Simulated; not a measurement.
# As4Al2B4, r2SCAN: a self-consistent calculation at fixed positions

Program: an electronic-structure code (development build), plane waves with its own PAW datasets. The cell is a slab in vacuum. It was generated, and needn't be a real material.

## Input

Lengths are in Å, energies in eV and positions fractional. Keys for the starting density, mixing and convergence are left out.

```yaml
crystal:
  lattice:
    - [3.06764, 0.0, 0.0]
    - [-0.089095, -7.547998, 0.0]
    - [0.0, 0.0, 20.96802431]
  atoms:
    - { symbol: As, position: [0.952758, 0.777867, 0.41252248] }
    - { symbol: As, position: [0.925093, 0.008227, 0.5207663] }
    - { symbol: As, position: [0.967061, 0.396963, 0.41479877] }
    - { symbol: As, position: [0.963996, 0.632263, 0.53451792] }
    - { symbol: Al, position: [0.407044, 0.049219, 0.40537916] }
    - { symbol: Al, position: [0.388052, 0.324371, 0.52056208] }
    - { symbol: B, position: [0.4889, 0.811101, 0.48248135] }
    - { symbol: B, position: [0.509332, 0.090301, 0.59462084] }
    - { symbol: B, position: [0.525775, 0.549786, 0.43828993] }
    - { symbol: B, position: [0.441408, 0.824108, 0.55596356] }
kpoints:
  mp_grid: { grid: [6, 3, 1], shift: [0.0, 0.5, 0.0] }
magnetization:
  spin_polarized: false
scf:
  occupations: { method: fermi_dirac, width: 0.0151 }
  lower_state_search: "off"
hamiltonian:
  pseudopotentials: { kind: paw }
  xc: r2scan
efield:
  axis: 3
  dipole_correction: true
  amplitude: -0.053
basis:
  ecutwfc: 500
```

## Result

- Free energy: -21152.4995 eV per cell, -2115.2499 eV per atom (its zero depends on the PAW datasets)
- Energy extrapolated to zero smearing: -21152.4985 eV per cell
- Valence electrons: 78
- k-points at the start of the run: 10
- Spin: not polarised

Electrons near each atom are the smooth valence density's integral over a sphere (radii in Å: As 1.40, Al 1.40, B 1.15). The spheres may overlap, only waves up to 11 Å⁻¹ are summed, and the values aren't ionic charges.

| Atom | Electrons |
|---|---|
| As 1 | 14.48 |
| As 2 | 14.61 |
| As 3 | 14.49 |
| As 4 | 14.32 |
| Al 5 | 2.03 |
| Al 6 | 2.04 |
| B 7 | 3.49 |
| B 8 | 2.40 |
| B 9 | 3.12 |
| B 10 | 3.27 |

Long-wave Fourier components of the smooth valence density, as its integral over the cell times exp(-iG·r), in electrons:

| h k l | d, Å | Re | Im |
|---|---|---|---|
| 0 0 1 | 20.968 | -70.8 | -10.2 |
| 0 0 2 | 10.484 | 51.8 | 15.6 |
| 0 1 0 | 7.548 | -1.13 | 16.2 |
| 0 1 1 | 7.102 | 1.68 | -9.88 |
| 0 1 -1 | 7.102 | -0.68 | -20.5 |
| 0 0 3 | 6.989 | -27.7 | -13.7 |
| 0 1 2 | 6.126 | -0.05 | 3.34 |
| 0 1 -2 | 6.126 | 2.75 | 21.5 |
| 0 0 4 | 5.242 | 6.01 | 4.97 |
| 0 1 3 | 5.128 | -4.02 | 1.77 |
| 0 1 -3 | 5.128 | -4.33 | -18.7 |
| 0 1 4 | 4.306 | 9.73 | -4.42 |
| 0 1 -4 | 4.306 | 5.00 | 13.0 |
| 0 0 5 | 4.194 | 8.18 | 7.61 |

This state isn't known to be the ground state.
